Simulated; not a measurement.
# Cu2Ga2S4, r2SCAN: a self-consistent calculation at fixed positions

Program: an electronic-structure code (development build), plane waves with its own PAW datasets. The cell is strained, with displaced atoms. It was generated, and needn't be a real material.

## Input

Lengths are in Å, energies in eV and positions fractional. Keys for the starting density, mixing and convergence are left out.

```yaml
crystal:
  lattice:
    - [-0.005642, 5.359895, 0.006791]
    - [5.361872, -0.005642, 0.001585]
    - [2.676563, 2.670476, -5.247234]
  atoms:
    - { symbol: Cu, position: [0.008424, 0.014999, 0.982284] }
    - { symbol: Cu, position: [0.73894, 0.26425, 0.513369] }
    - { symbol: Ga, position: [0.495429, 0.502058, 0.007582] }
    - { symbol: Ga, position: [0.251979, 0.75549, 0.495532] }
    - { symbol: S, position: [0.370772, 0.363542, 0.747162] }
    - { symbol: S, position: [0.611027, 0.135498, 0.251485] }
    - { symbol: S, position: [0.872485, 0.873879, 0.744806] }
    - { symbol: S, position: [0.132705, 0.631853, 0.259807] }
kpoints:
  mp_grid: { grid: [4, 4, 4], shift: [0.5, 0.0, 0.0] }
magnetization:
  spin_polarized: false
scf:
  occupations: { method: fermi_dirac, width: 0.0121 }
  lower_state_search: "off"
hamiltonian:
  pseudopotentials: { kind: paw }
  xc: r2scan
basis:
  ecutwfc: 500
```

## Result

- Free energy: -24471.7047 eV per cell, -3058.9631 eV per atom (its zero depends on the PAW datasets)
- Energy extrapolated to zero smearing: -24471.7047 eV per cell
- Valence electrons: 88
- k-points at the start of the run: 32
- Spin: not polarised

Electrons near each atom are the smooth valence density's integral over a sphere (radii in Å: Cu 1.40, Ga 1.40, S 1.32). The spheres may overlap, only waves up to 11 Å⁻¹ are summed, and the values aren't ionic charges.

| Atom | Electrons |
|---|---|
| Cu 1 | 18.75 |
| Cu 2 | 18.82 |
| Ga 3 | 12.31 |
| Ga 4 | 12.41 |
| S 5 | 5.56 |
| S 6 | 5.48 |
| S 7 | 5.48 |
| S 8 | 5.51 |

Long-wave Fourier components of the smooth valence density, as the integral over the cell of the density times exp(-iG·r), in electrons:

| h k l | d, Å | Re | Im |
|---|---|---|---|
| 0 0 1 | 5.251 | -0.61 | 2.54 |
| 1 0 0 | 4.779 | 4.33 | 4.32 |
| 0 1 0 | 4.777 | 4.96 | -7.71 |
| 0 1 1 | 4.774 | 9.16 | 6.79 |
| 1 0 1 | 4.769 | 5.01 | -4.26 |
| 1 -1 0 | 3.795 | 0.21 | -2.35 |
| 1 1 1 | 3.787 | 0.07 | -0.18 |
| 1 -1 -1 | 3.078 | 47.7 | -7.69 |
| 1 1 0 | 3.075 | 47.5 | 8.22 |
| 1 -1 1 | 3.074 | 47.3 | 14.7 |
| 1 1 2 | 3.068 | 47.4 | -13.1 |
| 1 0 -1 | 2.934 | 8.14 | -8.68 |
| 0 1 -1 | 2.932 | 4.82 | 2.05 |
| 0 1 2 | 2.931 | 1.40 | -2.37 |

This state isn't known to be the ground state.
